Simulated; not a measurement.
# Lu3InGa2Mn3, HSE06: a self-consistent calculation at fixed positions

Program: an electronic-structure code (development build), plane waves with its own PAW datasets. The cell is a known structure type with other elements put in, at an estimated volume. It was generated, and needn't be a real material.

## Input

Lengths are in Å, energies in eV and positions fractional. Keys for the starting density, mixing and convergence are left out.

```yaml
crystal:
  lattice:
    - [3.461459, 5.995422, 0.0]
    - [-3.461459, 5.995422, 0.0]
    - [0.0, 0.0, 4.224823]
  atoms:
    - { symbol: Lu, position: [0.566, 0.434, 0.5] }
    - { symbol: Lu, position: [0.434, 0.0, 0.5] }
    - { symbol: Lu, position: [0.0, 0.566, 0.5] }
    - { symbol: In, position: [0.0, 0.0, 0.5] }
    - { symbol: Ga, position: [0.3333, 0.3334, 0.0] }
    - { symbol: Ga, position: [0.6667, 0.6666, 0.0] }
    - { symbol: Mn, position: [0.249, 0.751, 0.0] }
    - { symbol: Mn, position: [0.751, 0.0, 0.0] }
    - { symbol: Mn, position: [0.0, 0.249, 0.0] }
kpoints:
  mp_grid: { grid: [2, 2, 3], shift: [0, 0, 0] }
magnetization:
  spin_polarized: false
scf:
  occupations: { method: gaussian, width: 0.0432 }
hamiltonian:
  pseudopotentials: { kind: paw }
  xc: hse06
basis:
  ecutwfc: 420
```

## Result

The hybrid ran on the mesh above. Its free energy and density were then corrected to a 3×3×4 mesh, by adding the change that a PBE run showed between the two meshes.

- Free energy: -69052.5248 eV per cell, -7672.5028 eV per atom (its zero depends on the PAW datasets)
- Valence electrons: 159
- k-points at the start of the run: 6
- Spin: not polarised

Electrons near each atom are the smooth valence density's integral over a sphere (radii in Å: Lu 1.40, In 1.40, Ga 1.40, Mn 1.40). The spheres may overlap, only waves up to 11 Å⁻¹ are summed, and the values aren't ionic charges.

| Atom | Electrons |
|---|---|
| Lu 1 | 22.82 |
| Lu 2 | 22.82 |
| Lu 3 | 22.82 |
| In 4 | 11.73 |
| Ga 5 | 12.26 |
| Ga 6 | 12.26 |
| Mn 7 | 14.32 |
| Mn 8 | 14.30 |
| Mn 9 | 14.32 |

Long-wave Fourier components of the smooth valence density, as its integral over the cell times exp(-iG·r), in electrons:

| h k l | d, Å | Re | Im |
|---|---|---|---|
| 0 1 0 | 5.995 | -5.39 | 0.00 |
| 1 1 0 | 5.995 | -5.34 | 0.00 |
| 1 0 0 | 5.995 | -5.34 | 0.00 |
| 0 0 1 | 4.225 | -12.0 | 0.00 |
| 1 2 0 | 3.462 | -4.33 | -6.14 |
| 1 -1 0 | 3.462 | -4.33 | -6.14 |
| 2 1 0 | 3.462 | -4.37 | 6.15 |
| 0 1 1 | 3.454 | 8.41 | 0.00 |
| 0 1 -1 | 3.454 | 8.41 | 0.00 |
| 1 0 1 | 3.454 | 8.47 | -0.02 |
| 1 0 -1 | 3.454 | 8.47 | -0.02 |
| 1 1 1 | 3.454 | 8.47 | -0.02 |
| 1 1 -1 | 3.454 | 8.47 | -0.02 |
| 0 2 0 | 2.998 | 28.4 | 0.00 |

This state isn't known to be the ground state.
